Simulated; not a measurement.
# Ca2La2Bi4, r2SCAN0: a self-consistent calculation at fixed positions

Program: an electronic-structure code (development build), plane waves with its own PAW datasets. The cell is a known structure type with other elements put in, at an estimated volume. It was generated, and needn't be a real material.

## Input

Lengths are in Å, energies in eV and positions fractional. Keys for the starting density, mixing and convergence are left out.

```yaml
crystal:
  lattice:
    - [4.804697, 0.0, 0.0]
    - [0.0, 4.804697, 0.0]
    - [0.0, 0.0, 11.830233]
  atoms:
    - { symbol: Ca, position: [0.0, 0.5, 0.724] }
    - { symbol: Ca, position: [0.5, 0.0, 0.276] }
    - { symbol: La, position: [0.0, 0.0, 0.0] }
    - { symbol: La, position: [0.5, 0.5, 0.0] }
    - { symbol: Bi, position: [0.0, 0.0, 0.5] }
    - { symbol: Bi, position: [0.5, 0.5, 0.5] }
    - { symbol: Bi, position: [0.0, 0.5, 0.1615] }
    - { symbol: Bi, position: [0.5, 0.0, 0.8385] }
kpoints:
  mp_grid: { grid: [2, 2, 1], shift: [0, 0, 0] }
magnetization:
  spin_polarized: false
scf:
  occupations: { method: fermi_dirac }
hamiltonian:
  pseudopotentials: { kind: paw }
  xc: r2scan0
basis:
  ecutwfc: 500
```

## Result

The hybrid ran on the mesh above. Its free energy and density were then corrected to a 4×4×2 mesh, by adding the change that an r2SCAN run showed between the two meshes.

- Free energy: -65810.6503 eV per cell, -8226.3313 eV per atom (its zero depends on the PAW datasets)
- Valence electrons: 102
- k-points at the start of the run: 3
- Spin: not polarised

Electrons near each atom are the smooth valence density's integral over a sphere (radii in Å: Ca 1.40, La 1.40, Bi 1.40). The spheres may overlap, only waves up to 11 Å⁻¹ are summed, and the values aren't ionic charges.

| Atom | Electrons |
|---|---|
| Ca 1 | 8.26 |
| Ca 2 | 8.26 |
| La 3 | 8.37 |
| La 4 | 8.37 |
| Bi 5 | 12.78 |
| Bi 6 | 12.78 |
| Bi 7 | 13.13 |
| Bi 8 | 13.13 |

Long-wave Fourier components of the smooth valence density, as its integral over the cell times exp(-iG·r), in electrons:

| h k l | d, Å | Re | Im |
|---|---|---|---|
| 0 0 1 | 11.830 | 3.71 | 0.00 |
| 0 0 2 | 5.915 | 14.8 | 0.00 |
| 0 1 1 | 4.452 | 0.00 | 4.60 |
| 0 1 -1 | 4.452 | 0.00 | -4.60 |
| 1 0 1 | 4.452 | 0.00 | -4.60 |
| 1 0 -1 | 4.452 | 0.00 | 4.60 |
| 0 0 3 | 3.943 | -22.3 | 0.00 |
| 0 1 2 | 3.729 | 0.00 | 21.6 |
| 0 1 -2 | 3.729 | 0.00 | -21.6 |
| 1 0 2 | 3.729 | 0.00 | -21.6 |
| 1 0 -2 | 3.729 | 0.00 | 21.6 |
| 1 1 0 | 3.397 | -2.76 | 0.00 |
| 1 -1 0 | 3.397 | -2.76 | 0.00 |
| 1 1 1 | 3.265 | -15.5 | 0.00 |

This state isn't known to be the ground state.
